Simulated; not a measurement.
# C, revPBE: a self-consistent calculation at fixed positions

Program: an electronic-structure code (development build), plane waves with its own PAW datasets. The system is an isolated atom, molecule or cluster in a periodic box.

## Input

Lengths are in Å, energies in eV and positions fractional. Keys for the starting density, mixing and convergence are left out.

```yaml
crystal:
  lattice:
    - [11.541452, 0.0, 0.0]
    - [0.0, 9.255422, 0.0]
    - [0.0, 0.0, 10.505751]
  atoms:
    - { symbol: C, position: [0.06098, 0.363005, 0.038957] }
kpoints:
  mp_grid: { grid: [1, 1, 1], shift: [0.0, 0.0, 0.0] }
magnetization:
  spin_polarized: false
scf:
  occupations: { method: gaussian, width: 0.0108 }
  lower_state_search: "off"
hamiltonian:
  pseudopotentials: { kind: paw }
  xc: revpbe
basis:
  ecutwfc: 420
```

## Result

- Free energy: -243.0284 eV per cell, -243.0284 eV per atom (its zero depends on the PAW datasets)
- Energy extrapolated to zero smearing: -243.0201 eV per cell
- Valence electrons: 4
- k-points at the start of the run: 1
- Spin: not polarised

Electrons near each atom are the smooth valence density's integral over a sphere (radii in Å: C 1.06). The spheres may overlap, only waves up to 11 Å⁻¹ are summed, and the values aren't ionic charges.

| Atom | Electrons |
|---|---|
| C 1 | 2.86 |

Long-wave Fourier components of the smooth valence density, as its integral over the cell times exp(-iG·r), in electrons:

| h k l | d, Å | Re | Im |
|---|---|---|---|
| 1 0 0 | 11.541 | 3.53 | -1.42 |
| 0 0 1 | 10.506 | 3.65 | -0.91 |
| 0 1 0 | 9.255 | -2.42 | -2.81 |
| 1 0 1 | 7.769 | 2.91 | -2.11 |
| 1 0 -1 | 7.769 | 3.56 | -0.49 |
| 1 1 0 | 7.221 | -3.14 | -1.62 |
| 1 -1 0 | 7.221 | -1.13 | 3.35 |
| 0 1 1 | 6.945 | -2.85 | -2.02 |
| 0 1 -1 | 6.945 | -1.57 | -3.13 |
| 1 1 1 | 5.951 | -3.25 | -0.77 |
| 1 1 -1 | 5.951 | -2.50 | -2.21 |
| 1 -1 1 | 5.951 | -0.27 | 3.33 |
| 1 -1 -1 | 5.951 | -1.81 | 2.81 |
| 2 0 0 | 5.771 | 2.38 | -2.29 |

This state isn't known to be the ground state.
